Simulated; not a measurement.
# Bi4Co6, PBE: a self-consistent calculation at fixed positions

Program: an electronic-structure code (development build), plane waves with its own PAW datasets. The cell is a known structure type with other elements put in, then strained and with its atoms displaced. It was generated, and needn't be a real material.

## Input

Lengths are in Å, energies in eV and positions fractional. Keys for the starting density, mixing and convergence are left out.

```yaml
crystal:
  lattice:
    - [5.86778, -0.022061, 0.010647]
    - [-0.022061, 5.829923, 0.006016]
    - [0.010647, 0.006016, 5.803194]
  atoms:
    - { symbol: Bi, position: [0.742313, 0.757564, 0.748812] }
    - { symbol: Bi, position: [0.76028, 0.248319, 0.235079] }
    - { symbol: Bi, position: [0.246704, 0.254923, 0.754732] }
    - { symbol: Bi, position: [0.248053, 0.754285, 0.253609] }
    - { symbol: Co, position: [0.01041, 0.500247, 0.498676] }
    - { symbol: Co, position: [0.007711, 0.49711, 0.999356] }
    - { symbol: Co, position: [0.507741, 0.000979, 0.507358] }
    - { symbol: Co, position: [0.015442, 0.989703, 0.501509] }
    - { symbol: Co, position: [0.493182, 0.996501, 0.003447] }
    - { symbol: Co, position: [0.500594, 0.50573, 0.002373] }
kpoints:
  mp_grid: { grid: [3, 3, 3], shift: [0.0, 0.5, 0.0] }
magnetization:
  spin_polarized: false
scf:
  occupations: { method: fermi_dirac }
  lower_state_search: "off"
hamiltonian:
  pseudopotentials: { kind: paw }
  xc: pbe
basis:
  ecutwfc: 420
```

## Result

- Free energy: -80336.0759 eV per cell, -8033.6076 eV per atom (its zero depends on the PAW datasets)
- Energy extrapolated to zero smearing: -80335.9355 eV per cell
- Valence electrons: 162
- k-points at the start of the run: 14
- Spin: not polarised

Electrons near each atom are the smooth valence density's integral over a sphere (radii in Å: Bi 1.40, Co 1.39). The spheres may overlap, only waves up to 11 Å⁻¹ are summed, and the values aren't ionic charges.

| Atom | Electrons |
|---|---|
| Bi 1 | 13.20 |
| Bi 2 | 13.18 |
| Bi 3 | 13.22 |
| Bi 4 | 13.26 |
| Co 5 | 16.73 |
| Co 6 | 16.79 |
| Co 7 | 16.73 |
| Co 8 | 16.77 |
| Co 9 | 16.79 |
| Co 10 | 16.74 |

Long-wave Fourier components of the smooth valence density, as its integral over the cell times exp(-iG·r), in electrons:

| h k l | d, Å | Re | Im |
|---|---|---|---|
| 1 0 0 | 5.868 | 0.52 | -3.18 |
| 0 1 0 | 5.830 | 0.64 | 1.55 |
| 0 0 1 | 5.803 | 1.16 | 0.28 |
| 1 -1 0 | 4.151 | -28.9 | 2.26 |
| 1 0 1 | 4.134 | -28.7 | 0.05 |
| 1 1 0 | 4.120 | -28.7 | -0.40 |
| 1 0 -1 | 4.119 | -28.5 | 2.35 |
| 0 1 1 | 4.117 | -28.6 | -1.35 |
| 0 1 -1 | 4.109 | -28.7 | -2.44 |
| 1 -1 1 | 3.378 | -1.28 | 36.7 |
| 1 -1 -1 | 3.375 | 0.69 | -32.9 |
| 1 1 1 | 3.366 | -0.35 | -37.7 |
| 1 1 -1 | 3.353 | 1.11 | 33.1 |
| 2 0 0 | 2.934 | 43.6 | -5.78 |

This state isn't known to be the ground state.
